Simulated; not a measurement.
# In2P2, r2SCAN0: a self-consistent calculation at fixed positions

Program: an electronic-structure code (development build), plane waves with its own PAW datasets. The cell is a known structure type with other elements put in, at an estimated volume. It was generated, and needn't be a real material.

## Input

Lengths are in Å, energies in eV and positions fractional. Keys for the starting density, mixing and convergence are left out.

```yaml
crystal:
  lattice:
    - [4.014217, 0.0, 0.0]
    - [2.007109, -5.385861, 0.0]
    - [0.0, 0.0, -4.137265]
  atoms:
    - { symbol: In, position: [0.3986, 0.2028, 0.75] }
    - { symbol: In, position: [0.6014, 0.7972, 0.25] }
    - { symbol: P, position: [0.1443, 0.7114, 0.75] }
    - { symbol: P, position: [0.8557, 0.2886, 0.25] }
kpoints:
  mp_grid: { grid: [3, 2, 3], shift: [0, 0, 0] }
magnetization:
  spin_polarized: false
scf:
  occupations: { method: fermi_dirac }
hamiltonian:
  pseudopotentials: { kind: paw }
  xc: r2scan0
basis:
  ecutwfc: 500
```

## Result

The hybrid ran on the mesh above. Its free energy and density were then corrected to a 5×4×4 mesh, by adding the change that an r2SCAN run showed between the two meshes.

- Free energy: -12739.4854 eV per cell, -3184.8714 eV per atom (its zero depends on the PAW datasets)
- Valence electrons: 36
- k-points at the start of the run: 8
- Spin: not polarised

Electrons near each atom are the smooth valence density's integral over a sphere (radii in Å: In 1.40, P 1.39). The spheres may overlap, only waves up to 11 Å⁻¹ are summed, and the values aren't ionic charges.

| Atom | Electrons |
|---|---|
| In 1 | 11.32 |
| In 2 | 11.32 |
| P 3 | 4.20 |
| P 4 | 4.20 |

Long-wave Fourier components of the smooth valence density, as its integral over the cell times exp(-iG·r), in electrons:

| h k l | d, Å | Re | Im |
|---|---|---|---|
| 0 1 0 | 5.386 | 4.41 | 0.00 |
| 1 0 0 | 3.761 | -11.1 | 0.00 |
| 1 1 0 | 3.761 | -11.1 | 0.00 |
| 0 1 1 | 3.281 | 11.4 | 0.00 |
| 0 1 -1 | 3.281 | -11.4 | 0.00 |
| 1 0 1 | 2.783 | 10.6 | 0.00 |
| 1 0 -1 | 2.783 | -10.6 | 0.00 |
| 1 1 1 | 2.783 | -10.6 | 0.00 |
| 1 1 -1 | 2.783 | 10.6 | 0.00 |
| 0 2 0 | 2.693 | -13.6 | 0.00 |
| 1 2 0 | 2.676 | 2.15 | 0.00 |
| 1 -1 0 | 2.676 | 2.18 | 0.00 |
| 0 2 1 | 2.257 | 6.79 | 0.00 |
| 0 2 -1 | 2.257 | -6.79 | 0.00 |

This state isn't known to be the ground state.
